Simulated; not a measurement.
# Sn2Cd2S8Li4, PBE: a self-consistent calculation at fixed positions

Program: an electronic-structure code (development build), plane waves with its own PAW datasets. The cell is strained, with displaced atoms. It was generated, and needn't be a real material.

## Input

Lengths are in Å, energies in eV and positions fractional. Keys for the starting density, mixing and convergence are left out.

```yaml
crystal:
  lattice:
    - [7.913072, -0.012635, -0.025196]
    - [-0.011067, 6.924551, -0.004449]
    - [-0.02055, -0.004143, 6.441708]
  atoms:
    - { symbol: Sn, position: [0.495223, 0.198201, 0.817696] }
    - { symbol: Sn, position: [0.003768, 0.836725, 0.302272] }
    - { symbol: Cd, position: [0.496327, 0.85849, 0.342152] }
    - { symbol: Cd, position: [0.006789, 0.137672, 0.820621] }
    - { symbol: S, position: [0.465949, 0.168937, 0.167036] }
    - { symbol: S, position: [0.008365, 0.772262, 0.680917] }
    - { symbol: S, position: [0.509608, 0.818339, 0.667177] }
    - { symbol: S, position: [0.961763, 0.15318, 0.276297] }
    - { symbol: S, position: [0.235906, 0.3401, 0.651521] }
    - { symbol: S, position: [0.209336, 0.681778, 0.156772] }
    - { symbol: S, position: [0.739234, 0.325026, 0.660949] }
    - { symbol: S, position: [0.75924, 0.682278, 0.165698] }
    - { symbol: Li, position: [0.234238, 0.359418, 0.325912] }
    - { symbol: Li, position: [0.231898, 0.652434, 0.803419] }
    - { symbol: Li, position: [0.767967, 0.365266, 0.243537] }
    - { symbol: Li, position: [0.788169, 0.70635, 0.811351] }
kpoints:
  mp_grid: { grid: [3, 3, 3], shift: [0.5, 0.0, 0.0] }
magnetization:
  spin_polarized: false
scf:
  occupations: { method: fermi_dirac }
  lower_state_search: "off"
hamiltonian:
  pseudopotentials: { kind: paw }
  xc: pbe
basis:
  ecutwfc: 420
```

## Result

- Free energy: -36602.3856 eV per cell, -2287.6491 eV per atom (its zero depends on the PAW datasets)
- Energy extrapolated to zero smearing: -36602.3855 eV per cell
- Valence electrons: 128
- k-points at the start of the run: 14
- Spin: not polarised

Electrons near each atom are the smooth valence density's integral over a sphere (radii in Å: Sn 1.40, Cd 1.40, S 1.32, Li 1.40). The spheres may overlap, only waves up to 11 Å⁻¹ are summed, and the values aren't ionic charges.

| Atom | Electrons |
|---|---|
| Sn 1 | 12.33 |
| Sn 2 | 12.69 |
| Cd 3 | 19.00 |
| Cd 4 | 18.59 |
| S 5 | 5.45 |
| S 6 | 5.45 |
| S 7 | 5.50 |
| S 8 | 5.47 |
| S 9 | 5.37 |
| S 10 | 5.53 |
| S 11 | 5.29 |
| S 12 | 5.43 |
| Li 13 | 3.04 |
| Li 14 | 3.23 |
| Li 15 | 3.02 |
| Li 16 | 3.31 |

Long-wave Fourier components of the smooth valence density, as the integral over the cell of the density times exp(-iG·r), in electrons:

| h k l | d, Å | Re | Im |
|---|---|---|---|
| 1 0 0 | 7.913 | 3.26 | -1.56 |
| 0 1 0 | 6.925 | 27.0 | 1.51 |
| 0 0 1 | 6.442 | -3.60 | 0.21 |
| 1 -1 0 | 5.219 | 0.86 | 4.19 |
| 1 1 0 | 5.203 | -0.33 | -3.64 |
| 1 0 -1 | 5.011 | 5.79 | -7.38 |
| 1 0 1 | 4.980 | 7.88 | 8.38 |
| 0 1 -1 | 4.720 | -33.4 | -11.3 |
| 0 1 1 | 4.713 | 30.2 | -17.0 |
| 1 -1 -1 | 4.062 | 6.24 | -16.9 |
| 1 1 -1 | 4.058 | 6.98 | -2.72 |
| 1 -1 1 | 4.049 | 5.74 | 2.69 |
| 1 1 1 | 4.037 | 4.15 | 12.4 |
| 2 0 0 | 3.957 | 42.0 | -0.12 |

This state isn't known to be the ground state.
